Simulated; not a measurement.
# Ru4Si4Ce2, PBE: a self-consistent calculation at fixed positions

Program: an electronic-structure code (development build), plane waves with its own PAW datasets. The cell matches entry 1527725 of the Crystallography Open Database, at 1.016 times its volume per atom.

## Input

Lengths are in Å, energies in eV and positions fractional. Keys for the starting density, mixing and convergence are left out.

```yaml
crystal:
  lattice:
    - [0.0, 0.0, 9.84683403]
    - [-4.20757611, 4.20757611, 0.0]
    - [2.10378806, 2.10378806, -4.92341702]
  atoms:
    - { symbol: Ru, position: [0.0, 0.75, 0.5] }
    - { symbol: Ru, position: [0.5, 0.25, 0.5] }
    - { symbol: Ru, position: [0.0, 0.25, 0.5] }
    - { symbol: Ru, position: [0.5, 0.75, 0.5] }
    - { symbol: Si, position: [0.3684, 0.0, 0.0] }
    - { symbol: Si, position: [0.8684, 0.5, 0.0] }
    - { symbol: Si, position: [0.1316, 0.5, 0.0] }
    - { symbol: Si, position: [0.6316, 0.0, 0.0] }
    - { symbol: Ce, position: [0.0, 0.0, 0.0] }
    - { symbol: Ce, position: [0.5, 0.5, 0.0] }
kpoints:
  mp_grid: { grid: [4, 3, 6], shift: [0.5, 0.5, 0.0] }
magnetization:
  spin_polarized: true
scf:
  occupations: { method: fermi_dirac }
hamiltonian:
  pseudopotentials: { kind: paw }
  xc: pbe
basis:
  ecutwfc: 420
```

## Result

- Free energy: -39217.9660 eV per cell, -3921.7966 eV per atom (its zero depends on the PAW datasets)
- Energy extrapolated to zero smearing: -39217.7706 eV per cell
- Valence electrons: 104
- k-points at the start of the run: 24
- Spin: collinear
- Total spin moment of the cell: about 1.1 μB

Electrons near each atom are the smooth valence density's integral over a sphere (radii in Å: Ru 1.40, Si 1.40, Ce 1.40). The spheres may overlap, only waves up to 11 Å⁻¹ are summed, and the values aren't ionic charges. The spin moments are the program's own, from other spheres that don't overlap.

| Atom | Electrons | Spin moment, μB |
|---|---|---|
| Ru 1 | 15.40 | -0.02 |
| Ru 2 | 15.40 | -0.02 |
| Ru 3 | 15.40 | -0.02 |
| Ru 4 | 15.40 | -0.02 |
| Si 5 | 3.86 | 0.00 |
| Si 6 | 3.86 | 0.00 |
| Si 7 | 3.86 | 0.00 |
| Si 8 | 3.86 | 0.00 |
| Ce 9 | 9.30 | 0.50 |
| Ce 10 | 9.30 | 0.50 |

Long-wave Fourier components of the smooth valence density, as its integral over the cell times exp(-iG·r), in electrons:

| h k l | d, Å | Re | Im |
|---|---|---|---|
| 2 0 -1 | 4.923 | -37.3 | 0.00 |
| 1 1 0 | 3.869 | 7.94 | 0.00 |
| 1 1 -1 | 3.869 | 7.94 | 0.00 |
| 1 -1 0 | 3.869 | 7.94 | 0.00 |
| 1 -1 -1 | 3.869 | 7.94 | 0.00 |
| 0 0 1 | 2.975 | -25.3 | 0.00 |
| 0 2 0 | 2.975 | -25.3 | 0.00 |
| 3 -1 -1 | 2.588 | 8.83 | 0.00 |
| 3 1 -1 | 2.588 | 8.83 | 0.00 |
| 3 1 -2 | 2.588 | 8.83 | 0.00 |
| 3 -1 -2 | 2.588 | 8.83 | 0.00 |
| 2 0 0 | 2.546 | 38.7 | 0.00 |
| 2 0 -2 | 2.546 | 38.7 | 0.00 |
| 2 2 -1 | 2.546 | 38.7 | 0.00 |

This state isn't known to be the ground state. An open f shell has many self-consistent states, and a run often ends in a higher one.
